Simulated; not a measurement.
# Si6Mo10, r2SCAN: a self-consistent calculation at fixed positions

Program: an electronic-structure code (development build), plane waves with its own PAW datasets. The cell is a known structure type with other elements put in, at an estimated volume. It was generated, and needn't be a real material.

## Input

Lengths are in Å, energies in eV and positions fractional. Keys for the starting density, mixing and convergence are left out.

```yaml
crystal:
  lattice:
    - [0.0, 6.488438, 0.0]
    - [6.488438, 0.0, 0.0]
    - [3.244219, 3.244219, -5.868234]
  atoms:
    - { symbol: Si, position: [0.25, 0.25, 0.5] }
    - { symbol: Si, position: [0.75, 0.75, 0.5] }
    - { symbol: Mo, position: [0.816, 0.316, 0.7] }
    - { symbol: Mo, position: [0.316, 0.484, 0.7] }
    - { symbol: Mo, position: [0.484, 0.984, 0.7] }
    - { symbol: Mo, position: [0.984, 0.816, 0.7] }
    - { symbol: Mo, position: [0.684, 0.516, 0.3] }
    - { symbol: Mo, position: [0.184, 0.684, 0.3] }
    - { symbol: Mo, position: [0.016, 0.184, 0.3] }
    - { symbol: Mo, position: [0.516, 0.016, 0.3] }
    - { symbol: Mo, position: [0.0, 0.0, 0.0] }
    - { symbol: Mo, position: [0.5, 0.5, 0.0] }
    - { symbol: Si, position: [0.875, 0.375, 0.0] }
    - { symbol: Si, position: [0.375, 0.125, 0.0] }
    - { symbol: Si, position: [0.125, 0.625, 0.0] }
    - { symbol: Si, position: [0.625, 0.875, 0.0] }
kpoints:
  mp_grid: { grid: [3, 3, 3], shift: [0.0, 0.0, 0.5] }
magnetization:
  spin_polarized: false
scf:
  occupations: { method: fermi_dirac }
  lower_state_search: "off"
hamiltonian:
  pseudopotentials: { kind: paw }
  xc: r2scan
basis:
  ecutwfc: 500
```

## Result

- Free energy: -53513.6625 eV per cell, -3344.6039 eV per atom (its zero depends on the PAW datasets)
- Energy extrapolated to zero smearing: -53513.4237 eV per cell
- Valence electrons: 164
- k-points at the start of the run: 6
- Spin: not polarised

Electrons near each atom are the smooth valence density's integral over a sphere (radii in Å: Si 1.40, Mo 1.40). The spheres may overlap, only waves up to 11 Å⁻¹ are summed, and the values aren't ionic charges.

| Atom | Electrons |
|---|---|
| Si 1 | 3.64 |
| Si 2 | 3.64 |
| Mo 3 | 12.62 |
| Mo 4 | 12.62 |
| Mo 5 | 12.62 |
| Mo 6 | 12.62 |
| Mo 7 | 12.62 |
| Mo 8 | 12.62 |
| Mo 9 | 12.62 |
| Mo 10 | 12.62 |
| Mo 11 | 12.77 |
| Mo 12 | 12.77 |
| Si 13 | 4.10 |
| Si 14 | 4.10 |
| Si 15 | 4.10 |
| Si 16 | 4.10 |

Long-wave Fourier components of the smooth valence density, as its integral over the cell times exp(-iG·r), in electrons:

| h k l | d, Å | Re | Im |
|---|---|---|---|
| 0 0 1 | 5.868 | 0.22 | 0.00 |
| 1 1 1 | 4.588 | -0.34 | 0.00 |
| 1 -1 0 | 4.588 | -0.34 | 0.00 |
| 1 1 0 | 3.614 | 17.4 | 0.00 |
| 1 1 2 | 3.614 | 17.4 | 0.00 |
| 1 -1 1 | 3.614 | 17.4 | 0.00 |
| 1 -1 -1 | 3.614 | 17.4 | 0.00 |
| 0 2 1 | 3.244 | -13.5 | 0.00 |
| 2 0 1 | 3.244 | -13.5 | 0.00 |
| 0 0 2 | 2.934 | -27.4 | 0.00 |
| 0 2 0 | 2.839 | 21.5 | 0.00 |
| 0 2 2 | 2.839 | 21.5 | 0.00 |
| 2 0 0 | 2.839 | 21.5 | 0.00 |
| 2 0 2 | 2.839 | 21.5 | 0.00 |

This state isn't known to be the ground state.
